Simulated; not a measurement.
# SeSb, r2SCAN: a self-consistent calculation at fixed positions

Program: an electronic-structure code (development build), plane waves with its own PAW datasets. The cell is a known structure type with other elements put in, then strained and with its atoms displaced. It was generated, and needn't be a real material.

## Input

Lengths are in Å, energies in eV and positions fractional. Keys for the starting density, mixing and convergence are left out.

```yaml
crystal:
  lattice:
    - [0.048151, 3.062495, 3.167162]
    - [3.223506, -0.016187, 3.2315]
    - [3.239536, 3.142862, -0.032216]
  atoms:
    - { symbol: Se, position: [0.992405, 0.034388, 0.050152] }
    - { symbol: Sb, position: [0.454834, 0.539726, 0.507098] }
kpoints:
  mp_grid: { grid: [5, 5, 5], shift: [0.5, 0.0, 0.0] }
magnetization:
  spin_polarized: false
scf:
  occupations: { method: fermi_dirac, width: 0.0265 }
  lower_state_search: "off"
hamiltonian:
  pseudopotentials: { kind: paw }
  xc: r2scan
basis:
  ecutwfc: 500
```

## Result

- Free energy: -11976.8926 eV per cell, -5988.4463 eV per atom (its zero depends on the PAW datasets)
- Energy extrapolated to zero smearing: -11976.8909 eV per cell
- Valence electrons: 31
- k-points at the start of the run: 63
- Spin: not polarised

Electrons near each atom are the smooth valence density's integral over a sphere (radii in Å: Se 1.40, Sb 1.40). The spheres may overlap, only waves up to 11 Å⁻¹ are summed, and the values aren't ionic charges.

| Atom | Electrons |
|---|---|
| Se 1 | 14.77 |
| Sb 2 | 12.76 |

Long-wave Fourier components of the smooth valence density, as its integral over the cell times exp(-iG·r), in electrons:

| h k l | d, Å | Re | Im |
|---|---|---|---|
| 0 0 1 | 3.719 | 1.40 | -3.34 |
| 0 1 0 | 3.692 | 2.03 | -0.10 |
| 1 1 1 | 3.667 | 0.62 | -5.54 |
| 1 0 0 | 3.593 | 2.38 | -2.23 |
| 1 1 0 | 3.214 | 20.4 | -1.59 |
| 0 1 1 | 3.207 | 18.6 | -8.40 |
| 1 0 1 | 3.109 | 19.5 | -0.83 |
| 1 2 1 | 2.282 | 13.3 | -7.40 |
| 0 1 -1 | 2.270 | 15.3 | -0.51 |
| 1 0 -1 | 2.258 | 14.5 | 5.26 |
| 1 1 2 | 2.256 | 12.8 | -6.60 |
| 1 -1 0 | 2.210 | 13.9 | 5.57 |
| 2 1 1 | 2.201 | 14.0 | -1.82 |
| 1 2 0 | 1.950 | 1.43 | -1.58 |

This state isn't known to be the ground state.
